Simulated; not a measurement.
# K4P4Na2Ga2, r2SCAN: a self-consistent calculation at fixed positions

Program: an electronic-structure code (development build), plane waves with its own PAW datasets. The cell is a known structure type with other elements put in, at an estimated volume. It was generated, and needn't be a real material.

## Input

Lengths are in Å, energies in eV and positions fractional. Keys for the starting density, mixing and convergence are left out.

```yaml
crystal:
  lattice:
    - [0.0, 0.0, 6.434112]
    - [6.455083, 0.0, 0.0]
    - [3.227542, 7.230936, -3.217056]
  atoms:
    - { symbol: K, position: [0.82266, 0.41528, 0.64532] }
    - { symbol: K, position: [0.17734, 0.58472, 0.35468] }
    - { symbol: K, position: [0.67734, 0.0606, 0.35468] }
    - { symbol: K, position: [0.32266, 0.9394, 0.64532] }
    - { symbol: P, position: [0.59868, 0.6155, 0.19736] }
    - { symbol: P, position: [0.40132, 0.3845, 0.80264] }
    - { symbol: P, position: [0.90132, 0.81286, 0.80264] }
    - { symbol: P, position: [0.09868, 0.18714, 0.19736] }
    - { symbol: Na, position: [0.25, 0.0, 0.0] }
    - { symbol: Na, position: [0.75, 0.0, 0.0] }
    - { symbol: Ga, position: [0.75, 0.5, 0.0] }
    - { symbol: Ga, position: [0.25, 0.5, 0.0] }
kpoints:
  mp_grid: { grid: [3, 3, 3], shift: [0.0, 0.0, 0.5] }
magnetization:
  spin_polarized: false
scf:
  occupations: { method: fermi_dirac }
  lower_state_search: "off"
hamiltonian:
  pseudopotentials: { kind: paw }
  xc: r2scan
basis:
  ecutwfc: 500
```

## Result

- Free energy: -19771.2526 eV per cell, -1647.6044 eV per atom (its zero depends on the PAW datasets)
- Energy extrapolated to zero smearing: -19771.2524 eV per cell
- Valence electrons: 100
- k-points at the start of the run: 8
- Spin: not polarised

Electrons near each atom are the smooth valence density's integral over a sphere (radii in Å: K 1.40, P 1.39, Na 1.40, Ga 1.40). The spheres may overlap, only waves up to 11 Å⁻¹ are summed, and the values aren't ionic charges.

| Atom | Electrons |
|---|---|
| K 1 | 7.84 |
| K 2 | 7.84 |
| K 3 | 7.84 |
| K 4 | 7.84 |
| P 5 | 4.45 |
| P 6 | 4.45 |
| P 7 | 4.45 |
| P 8 | 4.45 |
| Na 9 | 8.38 |
| Na 10 | 8.38 |
| Ga 11 | 11.93 |
| Ga 12 | 11.93 |

Long-wave Fourier components of the smooth valence density, as its integral over the cell times exp(-iG·r), in electrons:

| h k l | d, Å | Re | Im |
|---|---|---|---|
| 0 0 1 | 7.231 | 27.3 | 0.00 |
| 0 1 0 | 5.894 | -8.93 | 0.00 |
| 0 1 1 | 5.894 | -8.93 | 0.00 |
| 0 1 2 | 3.862 | -6.51 | 0.00 |
| 0 1 -1 | 3.862 | -6.51 | 0.00 |
| 1 1 1 | 3.855 | 8.56 | 0.00 |
| 1 1 -1 | 3.855 | -8.56 | 0.00 |
| 1 -1 0 | 3.855 | -8.56 | 0.00 |
| 1 -1 -2 | 3.855 | 8.56 | 0.00 |
| 0 0 2 | 3.615 | 19.8 | 0.00 |
| 0 2 1 | 3.228 | 3.67 | 0.00 |
| 2 0 -1 | 3.217 | -2.27 | 0.00 |
| 0 2 0 | 2.947 | 41.1 | 0.00 |
| 0 2 2 | 2.947 | 41.1 | 0.00 |

This state isn't known to be the ground state.
